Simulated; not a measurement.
# CsCaH3, r2SCAN: a self-consistent calculation at fixed positions

Program: an electronic-structure code (development build), plane waves with its own PAW datasets. The cell is a known structure type with other elements put in, then strained and with its atoms displaced. It was generated, and needn't be a real material.

## Input

Lengths are in Å, energies in eV and positions fractional. Keys for the starting density, mixing and convergence are left out.

```yaml
crystal:
  lattice:
    - [4.6209, 0.01088, 0.11716]
    - [0.01088, 4.458729, -0.067544]
    - [0.11716, -0.067544, 4.571205]
  atoms:
    - { symbol: Cs, position: [0.998706, 0.001301, 0.997888] }
    - { symbol: Ca, position: [0.485737, 0.51901, 0.516086] }
    - { symbol: H, position: [0.993036, 0.494727, 0.49331] }
    - { symbol: H, position: [0.487198, 0.005371, 0.494863] }
    - { symbol: H, position: [0.528963, 0.476464, 0.988652] }
kpoints:
  mp_grid: { grid: [4, 4, 4], shift: [0.0, 0.0, 0.5] }
magnetization:
  spin_polarized: false
scf:
  occupations: { method: fermi_dirac }
  lower_state_search: "off"
hamiltonian:
  pseudopotentials: { kind: paw }
  xc: r2scan
basis:
  ecutwfc: 500
```

## Result

- Free energy: -7557.8708 eV per cell, -1511.5742 eV per atom (its zero depends on the PAW datasets)
- Energy extrapolated to zero smearing: -7557.8708 eV per cell
- Valence electrons: 22
- k-points at the start of the run: 32
- Spin: not polarised

Electrons near each atom are the smooth valence density's integral over a sphere (radii in Å: Cs 1.40, Ca 1.40, H 0.66). The spheres may overlap, only waves up to 11 Å⁻¹ are summed, and the values aren't ionic charges.

| Atom | Electrons |
|---|---|
| Cs 1 | 6.70 |
| Ca 2 | 8.41 |
| H 3 | 0.65 |
| H 4 | 0.66 |
| H 5 | 0.65 |

Long-wave Fourier components of the smooth valence density, as its integral over the cell times exp(-iG·r), in electrons:

| h k l | d, Å | Re | Im |
|---|---|---|---|
| 1 0 0 | 4.616 | -2.92 | -0.46 |
| 0 0 1 | 4.565 | -2.95 | 0.80 |
| 0 1 0 | 4.457 | -2.94 | 0.59 |
| 1 0 1 | 3.332 | 8.76 | 0.14 |
| 0 1 -1 | 3.238 | 8.48 | -0.20 |
| 1 1 0 | 3.216 | 8.42 | -0.32 |
| 1 -1 0 | 3.197 | 8.20 | 0.87 |
| 1 0 -1 | 3.166 | 8.20 | 1.35 |
| 0 1 1 | 3.142 | 8.08 | -1.37 |
| 1 -1 1 | 2.692 | -0.49 | -0.53 |
| 1 1 1 | 2.647 | -0.54 | 0.86 |
| 1 1 -1 | 2.612 | -0.62 | -0.43 |
| 1 -1 -1 | 2.551 | -0.56 | -1.72 |
| 2 0 0 | 2.308 | 7.55 | 0.75 |

This state isn't known to be the ground state.
